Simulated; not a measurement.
# Ce2Au4In2, PBE: a self-consistent calculation at fixed positions

Program: an electronic-structure code (development build), plane waves with its own PAW datasets. The cell matches entry 1510379 of the Crystallography Open Database, at 1.001 times its volume per atom.

## Input

Lengths are in Å, energies in eV and positions fractional. Keys for the starting density, mixing and convergence are left out.

```yaml
crystal:
  lattice:
    - [3.54644626, 7.09289252, 3.54644626]
    - [3.54644626, 0.0, 3.54644626]
    - [-3.54644626, 0.0, 3.54644626]
  atoms:
    - { symbol: Ce, position: [0.0, 0.0, 0.0] }
    - { symbol: Ce, position: [0.5, 0.0, 0.5] }
    - { symbol: Au, position: [0.25, 0.25, 0.0] }
    - { symbol: Au, position: [0.75, 0.25, 0.5] }
    - { symbol: Au, position: [0.25, 0.75, 0.5] }
    - { symbol: Au, position: [0.75, 0.75, 0.0] }
    - { symbol: In, position: [0.0, 0.5, 0.5] }
    - { symbol: In, position: [0.5, 0.5, 0.0] }
kpoints:
  mp_grid: { grid: [3, 5, 4], shift: [0.5, 0.5, 0.0] }
magnetization:
  spin_polarized: true
scf:
  occupations: { method: cold, width: 0.2058 }
hamiltonian:
  pseudopotentials: { kind: paw }
  xc: pbe
basis:
  ecutwfc: 420
```

## Result

- Free energy: -76949.3159 eV per cell, -9618.6645 eV per atom (its zero depends on the PAW datasets)
- Energy extrapolated to zero smearing: -76949.2965 eV per cell
- Valence electrons: 126
- k-points at the start of the run: 31 (the crystal's symmetry wasn't imposed)
- Spin: collinear
- Total spin moment of the cell: about 0.0 μB

Electrons near each atom are the smooth valence density's integral over a sphere (radii in Å: Ce 1.40, Au 1.40, In 1.40). The spheres may overlap, only waves up to 11 Å⁻¹ are summed, and the values aren't ionic charges. The spin moments are the program's own, from other spheres that don't overlap.

| Atom | Electrons | Spin moment, μB |
|---|---|---|
| Ce 1 | 9.35 | -0.61 |
| Ce 2 | 9.35 | 0.61 |
| Au 3 | 17.87 | 0.00 |
| Au 4 | 17.87 | 0.00 |
| Au 5 | 17.87 | 0.00 |
| Au 6 | 17.87 | 0.00 |
| In 7 | 11.43 | 0.01 |
| In 8 | 11.43 | -0.01 |

Long-wave Fourier components of the smooth valence density, as its integral over the cell times exp(-iG·r), in electrons:

| h k l | d, Å | Re | Im |
|---|---|---|---|
| 0 1 0 | 4.095 | -5.10 | 0.00 |
| 1 0 1 | 4.095 | -5.09 | 0.00 |
| 1 0 -1 | 4.095 | -5.09 | 0.00 |
| 2 1 0 | 4.095 | -5.09 | 0.00 |
| 1 1 1 | 3.546 | -24.5 | 0.00 |
| 1 1 -1 | 3.546 | -24.5 | 0.00 |
| 2 0 0 | 3.546 | -24.5 | 0.00 |
| 0 0 2 | 2.508 | 57.8 | 0.00 |
| 1 -1 1 | 2.508 | 57.8 | 0.00 |
| 1 -1 -1 | 2.508 | 57.8 | 0.00 |
| 2 2 0 | 2.508 | 57.8 | 0.00 |
| 3 1 1 | 2.508 | 57.8 | 0.00 |
| 3 1 -1 | 2.508 | 57.8 | 0.00 |
| 0 1 2 | 2.139 | -6.43 | 0.00 |

This state isn't known to be the ground state. An open f shell has many self-consistent states, and a run often ends in a higher one.
